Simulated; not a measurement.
# Zn2F4O8, r2SCAN: a self-consistent calculation at fixed positions

Program: an electronic-structure code (development build), plane waves with its own PAW datasets. The cell is a known structure type with other elements put in, then strained and with its atoms displaced. It was generated, and needn't be a real material.

## Input

Lengths are in Å, energies in eV and positions fractional. Keys for the starting density, mixing and convergence are left out.

```yaml
crystal:
  lattice:
    - [0.02676, 4.118468, 4.13691]
    - [4.056363, 0.005643, 4.158027]
    - [4.046752, 4.129974, 0.015253]
  atoms:
    - { symbol: Zn, position: [0.989601, 0.979519, 0.009135] }
    - { symbol: Zn, position: [0.244765, 0.256353, 0.257108] }
    - { symbol: F, position: [0.597029, 0.653606, 0.636674] }
    - { symbol: F, position: [0.132849, 0.630124, 0.615963] }
    - { symbol: F, position: [0.632302, 0.626177, 0.117247] }
    - { symbol: F, position: [0.61939, 0.145499, 0.610528] }
    - { symbol: O, position: [0.4127, 0.370063, 0.384458] }
    - { symbol: O, position: [0.420154, 0.848942, 0.868333] }
    - { symbol: O, position: [0.403649, 0.396222, 0.831286] }
    - { symbol: O, position: [0.856381, 0.417154, 0.837941] }
    - { symbol: O, position: [0.81537, 0.377862, 0.380653] }
    - { symbol: O, position: [0.862578, 0.859782, 0.831749] }
    - { symbol: O, position: [0.401684, 0.836126, 0.387607] }
    - { symbol: O, position: [0.889629, 0.856964, 0.406723] }
kpoints:
  mp_grid: { grid: [4, 4, 4], shift: [0.0, 0.0, 0.0] }
magnetization:
  spin_polarized: false
scf:
  occupations: { method: fermi_dirac }
  lower_state_search: "off"
hamiltonian:
  pseudopotentials: { kind: paw }
  xc: r2scan
basis:
  ecutwfc: 500
```

## Result

- Free energy: -14386.2281 eV per cell, -1027.5877 eV per atom (its zero depends on the PAW datasets)
- Energy extrapolated to zero smearing: -14385.9844 eV per cell
- Valence electrons: 100
- k-points at the start of the run: 36
- Spin: not polarised

Electrons near each atom are the smooth valence density's integral over a sphere (radii in Å: Zn 1.40, F 0.96, O 0.95). The spheres may overlap, only waves up to 11 Å⁻¹ are summed, and the values aren't ionic charges.

| Atom | Electrons |
|---|---|
| Zn 1 | 11.58 |
| Zn 2 | 11.57 |
| F 3 | 6.45 |
| F 4 | 6.43 |
| F 5 | 6.44 |
| F 6 | 6.45 |
| O 7 | 5.35 |
| O 8 | 5.33 |
| O 9 | 5.33 |
| O 10 | 5.30 |
| O 11 | 5.32 |
| O 12 | 5.32 |
| O 13 | 5.34 |
| O 14 | 5.37 |

Long-wave Fourier components of the smooth valence density, as its integral over the cell times exp(-iG·r), in electrons:

| h k l | d, Å | Re | Im |
|---|---|---|---|
| 1 1 1 | 4.752 | -1.98 | -2.21 |
| 0 1 0 | 4.743 | -2.56 | 4.03 |
| 0 0 1 | 4.728 | -3.98 | 2.10 |
| 1 0 0 | 4.710 | -4.12 | 3.40 |
| 1 1 0 | 4.140 | 2.91 | 1.91 |
| 1 0 1 | 4.121 | 0.03 | 0.02 |
| 0 1 1 | 4.038 | -2.79 | 1.22 |
| 0 1 -1 | 2.923 | 17.5 | 3.22 |
| 2 1 1 | 2.919 | 18.4 | -1.93 |
| 1 2 1 | 2.904 | 17.0 | 2.16 |
| 1 1 2 | 2.890 | 17.6 | 2.14 |
| 1 -1 0 | 2.878 | 17.3 | -0.98 |
| 1 0 -1 | 2.878 | 16.9 | 2.30 |
| 1 2 0 | 2.496 | 13.6 | 13.7 |

This state isn't known to be the ground state.
